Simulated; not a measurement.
# SiSb2, PBEsol with spin-orbit coupling: a self-consistent calculation at fixed positions

Program: an electronic-structure code (development build), plane waves with its own PAW datasets. The cell is a known structure type with other elements put in, at an estimated volume. It was generated, and needn't be a real material.

## Input

Lengths are in Å, energies in eV and positions fractional. Keys for the starting density, mixing and convergence are left out.

```yaml
crystal:
  lattice:
    - [4.128033, 0.0, 0.0]
    - [-2.064017, 3.574983, 0.0]
    - [0.0, 0.0, 6.471753]
  atoms:
    - { symbol: Si, position: [0.0, 0.0, 0.0] }
    - { symbol: Sb, position: [0.33333, 0.66667, 0.265] }
    - { symbol: Sb, position: [0.66667, 0.33333, 0.735] }
kpoints:
  mp_grid: { grid: [5, 5, 3], shift: [0.0, 0.0, 0.0] }
magnetization:
  noncollinear: true
  spin_orbit: true
scf:
  occupations: { method: fermi_dirac }
hamiltonian:
  pseudopotentials: { kind: paw_fr }
  xc: pbesol
basis:
  ecutwfc: 420
```

## Result

- Free energy: -13440.8894 eV per cell, -4480.2965 eV per atom (its zero depends on the PAW datasets)
- Energy extrapolated to zero smearing: -13440.8549 eV per cell
- Valence electrons: 34
- k-points at the start of the run: 12
- Spin: spinor wavefunctions, with every site's spin moment under 0.01 μB

Electrons near each atom are the smooth valence density's integral over a sphere (radii in Å: Si 1.40, Sb 1.40). The spheres may overlap, only waves up to 11 Å⁻¹ are summed, and the values aren't ionic charges.

| Atom | Electrons |
|---|---|
| Si 1 | 2.95 |
| Sb 2 | 12.88 |
| Sb 3 | 12.88 |

Long-wave Fourier components of the smooth valence density, as its integral over the cell times exp(-iG·r), in electrons:

| h k l | d, Å | Re | Im |
|---|---|---|---|
| 0 0 1 | 6.472 | 0.56 | 0.00 |
| 1 0 0 | 3.575 | -8.48 | 0.00 |
| 0 1 0 | 3.575 | -8.48 | 0.00 |
| 1 -1 0 | 3.575 | -8.48 | 0.00 |
| 0 0 2 | 3.236 | -17.1 | 0.00 |
| 1 0 1 | 3.129 | -13.7 | 0.00 |
| 1 0 -1 | 3.129 | 17.7 | 0.00 |
| 0 1 1 | 3.129 | 17.7 | 0.00 |
| 0 1 -1 | 3.129 | -13.7 | 0.00 |
| 1 -1 1 | 3.129 | 17.7 | 0.00 |
| 1 -1 -1 | 3.129 | -13.7 | 0.00 |
| 0 1 2 | 2.399 | 5.05 | 0.00 |
| 0 1 -2 | 2.399 | 9.69 | 0.00 |
| 1 0 2 | 2.399 | 9.69 | 0.00 |

This state isn't known to be the ground state.
